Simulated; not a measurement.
# Mo2Co6, PBE: a self-consistent calculation at fixed positions

Program: an electronic-structure code (development build), plane waves with its own PAW datasets. The cell is strained, with displaced atoms. It was generated, and needn't be a real material.

## Input

Lengths are in Å, energies in eV and positions fractional. Keys for the starting density, mixing and convergence are left out.

```yaml
crystal:
  lattice:
    - [5.228037, 0.107642, -0.072798]
    - [-2.520798, 4.585568, 0.020069]
    - [-0.058422, -0.015132, 4.025554]
  atoms:
    - { symbol: Mo, position: [0.3066, 0.640916, 0.267507] }
    - { symbol: Mo, position: [0.687122, 0.338877, 0.755049] }
    - { symbol: Co, position: [0.838728, 0.679852, 0.246451] }
    - { symbol: Co, position: [0.167499, 0.826602, 0.756214] }
    - { symbol: Co, position: [0.337185, 0.154592, 0.250355] }
    - { symbol: Co, position: [0.151736, 0.313193, 0.740001] }
    - { symbol: Co, position: [0.842615, 0.163789, 0.25521] }
    - { symbol: Co, position: [0.670505, 0.838101, 0.726792] }
kpoints:
  mp_grid: { grid: [4, 4, 5], shift: [0.0, 0.5, 0.0] }
magnetization:
  spin_polarized: false
scf:
  occupations: { method: fermi_dirac }
  lower_state_search: "off"
hamiltonian:
  pseudopotentials: { kind: paw }
  xc: pbe
basis:
  ecutwfc: 420
```

## Result

- Free energy: -40668.8508 eV per cell, -5083.6064 eV per atom (its zero depends on the PAW datasets)
- Energy extrapolated to zero smearing: -40668.7125 eV per cell
- Valence electrons: 130
- k-points at the start of the run: 40
- Spin: not polarised

Electrons near each atom are the smooth valence density's integral over a sphere (radii in Å: Mo 1.40, Co 1.39). The spheres may overlap, only waves up to 11 Å⁻¹ are summed, and the values aren't ionic charges.

| Atom | Electrons |
|---|---|
| Mo 1 | 12.88 |
| Mo 2 | 12.85 |
| Co 3 | 17.07 |
| Co 4 | 17.08 |
| Co 5 | 17.00 |
| Co 6 | 17.13 |
| Co 7 | 17.13 |
| Co 8 | 17.03 |

Long-wave Fourier components of the smooth valence density, as its integral over the cell times exp(-iG·r), in electrons:

| h k l | d, Å | Re | Im |
|---|---|---|---|
| 0 1 0 | 4.636 | 6.19 | -0.25 |
| 1 0 0 | 4.632 | 9.29 | 0.20 |
| 1 -1 0 | 4.474 | 3.35 | 0.89 |
| 0 0 1 | 4.024 | -3.37 | -0.12 |
| 1 0 -1 | 3.081 | -5.54 | -0.67 |
| 0 1 -1 | 3.049 | 7.18 | -0.71 |
| 0 1 1 | 3.030 | -7.94 | -0.57 |
| 1 -1 -1 | 3.024 | 7.84 | -3.08 |
| 1 0 1 | 2.996 | 7.30 | -0.22 |
| 1 -1 1 | 2.961 | -9.86 | -5.32 |
| 1 1 0 | 2.709 | -10.2 | -0.12 |
| 1 -2 0 | 2.614 | -10.2 | -0.57 |
| 2 -1 0 | 2.612 | -10.3 | 4.43 |
| 0 2 0 | 2.318 | -37.7 | -2.15 |

This state isn't known to be the ground state.
